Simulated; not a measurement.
# Sr2Sb4P4, LDA: a self-consistent calculation at fixed positions

Program: an electronic-structure code (development build), plane waves with its own PAW datasets. The cell is a known structure type with other elements put in, at an estimated volume. It was generated, and needn't be a real material.

## Input

Lengths are in Å, energies in eV and positions fractional. Keys for the starting density, mixing and convergence are left out.

```yaml
crystal:
  lattice:
    - [2.100253, 3.637743, 0.0]
    - [-2.100253, 3.637743, 0.0]
    - [0.0, 0.0, 18.273147]
  atoms:
    - { symbol: Sr, position: [0.0, 0.0, 0.5] }
    - { symbol: Sr, position: [0.0, 0.0, 0.0] }
    - { symbol: Sb, position: [0.6667, 0.6666, 0.32753] }
    - { symbol: Sb, position: [0.3334, 0.3333, 0.82753] }
    - { symbol: Sb, position: [0.6667, 0.6666, 0.17247] }
    - { symbol: Sb, position: [0.3333, 0.3333, 0.67247] }
    - { symbol: P, position: [0.3333, 0.3334, 0.39116] }
    - { symbol: P, position: [0.6666, 0.6667, 0.89116] }
    - { symbol: P, position: [0.3333, 0.3334, 0.10884] }
    - { symbol: P, position: [0.6667, 0.6667, 0.60884] }
kpoints:
  mp_grid: { grid: [5, 5, 1], shift: [0.0, 0.0, 0.5] }
magnetization:
  spin_polarized: false
scf:
  occupations: { method: cold, width: 0.0356 }
  lower_state_search: "off"
hamiltonian:
  pseudopotentials: { kind: paw }
  xc: lda
basis:
  ecutwfc: 420
```

## Result

- Free energy: -35136.6855 eV per cell, -3513.6686 eV per atom (its zero depends on the PAW datasets)
- Energy extrapolated to zero smearing: -35136.6857 eV per cell
- Valence electrons: 100
- k-points at the start of the run: 9
- Spin: not polarised

Electrons near each atom are the smooth valence density's integral over a sphere (radii in Å: Sr 1.40, Sb 1.40, P 1.39). The spheres may overlap, only waves up to 11 Å⁻¹ are summed, and the values aren't ionic charges.

| Atom | Electrons |
|---|---|
| Sr 1 | 8.06 |
| Sr 2 | 8.06 |
| Sb 3 | 13.06 |
| Sb 4 | 13.06 |
| Sb 5 | 13.06 |
| Sb 6 | 13.06 |
| P 7 | 4.41 |
| P 8 | 4.41 |
| P 9 | 4.41 |
| P 10 | 4.41 |

Long-wave Fourier components of the smooth valence density, as its integral over the cell times exp(-iG·r), in electrons:

| h k l | d, Å | Re | Im |
|---|---|---|---|
| 0 0 2 | 9.137 | -9.87 | 0.00 |
| 0 0 4 | 4.568 | -15.4 | 0.00 |
| 0 1 0 | 3.638 | -14.1 | 0.00 |
| 1 1 0 | 3.638 | -14.1 | 0.00 |
| 1 0 0 | 3.638 | -14.1 | 0.00 |
| 0 1 1 | 3.568 | 25.4 | 0.01 |
| 0 1 -1 | 3.568 | -25.4 | -0.01 |
| 1 1 1 | 3.568 | -25.4 | 0.00 |
| 1 1 -1 | 3.568 | 25.4 | 0.01 |
| 1 0 1 | 3.568 | 25.4 | 0.00 |
| 1 0 -1 | 3.568 | -25.4 | 0.01 |
| 0 1 2 | 3.380 | 20.4 | 0.00 |
| 0 1 -2 | 3.380 | 20.4 | 0.00 |
| 1 1 2 | 3.380 | 20.4 | 0.01 |

This state isn't known to be the ground state.
